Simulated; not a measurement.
# Hg4Na2, RPBE: a self-consistent calculation at fixed positions

Program: an electronic-structure code (development build), plane waves with its own PAW datasets. The cell is disordered. It was generated, and needn't be a real material.

## Input

Lengths are in Å, energies in eV and positions fractional. Keys for the starting density, mixing and convergence are left out.

```yaml
crystal:
  lattice:
    - [6.156015, -0.162471, -0.265983]
    - [-0.340512, 4.722865, 0.199156]
    - [0.183849, 0.139775, 5.165327]
  atoms:
    - { symbol: Hg, position: [0.903064, 0.096334, 0.904904] }
    - { symbol: Hg, position: [0.377926, 0.178697, 0.876566] }
    - { symbol: Hg, position: [0.132266, 0.638654, 0.839315] }
    - { symbol: Hg, position: [0.713452, 0.55235, 0.066663] }
    - { symbol: Na, position: [0.16143, 0.318417, 0.362094] }
    - { symbol: Na, position: [0.583046, 0.793518, 0.545392] }
kpoints:
  mp_grid: { grid: [3, 4, 4], shift: [0.5, 0.0, 0.0] }
magnetization:
  spin_polarized: false
scf:
  occupations: { method: gaussian, width: 0.0114 }
  lower_state_search: "off"
hamiltonian:
  pseudopotentials: { kind: paw }
  xc: rpbe
basis:
  ecutwfc: 420
```

## Result

- Free energy: -58289.5254 eV per cell, -9714.9209 eV per atom (its zero depends on the PAW datasets)
- Energy extrapolated to zero smearing: -58289.5253 eV per cell
- Valence electrons: 98
- k-points at the start of the run: 26
- Spin: not polarised

Electrons near each atom are the smooth valence density's integral over a sphere (radii in Å: Hg 1.40, Na 1.40). The spheres may overlap, only waves up to 11 Å⁻¹ are summed, and the values aren't ionic charges.

| Atom | Electrons |
|---|---|
| Hg 1 | 18.73 |
| Hg 2 | 18.68 |
| Hg 3 | 18.73 |
| Hg 4 | 18.70 |
| Na 5 | 8.32 |
| Na 6 | 8.31 |

Long-wave Fourier components of the smooth valence density, as its integral over the cell times exp(-iG·r), in electrons:

| h k l | d, Å | Re | Im |
|---|---|---|---|
| 1 0 0 | 6.133 | 6.85 | -0.83 |
| 0 0 1 | 5.159 | 37.7 | 24.9 |
| 0 1 0 | 4.705 | -6.61 | -5.79 |
| 1 0 -1 | 3.951 | -3.87 | 3.06 |
| 1 0 1 | 3.945 | 20.4 | 12.2 |
| 1 -1 0 | 3.927 | 8.72 | -0.34 |
| 0 1 1 | 3.596 | -3.63 | 3.24 |
| 1 1 0 | 3.566 | -10.7 | -0.89 |
| 0 1 -1 | 3.368 | -2.16 | -19.0 |
| 1 -1 -1 | 3.213 | 1.97 | -8.21 |
| 2 0 0 | 3.067 | -7.27 | -5.46 |
| 1 -1 1 | 3.043 | 2.12 | -29.1 |
| 1 1 1 | 3.003 | -7.46 | 7.75 |
| 1 1 -1 | 2.868 | 27.5 | -0.95 |

This state isn't known to be the ground state.
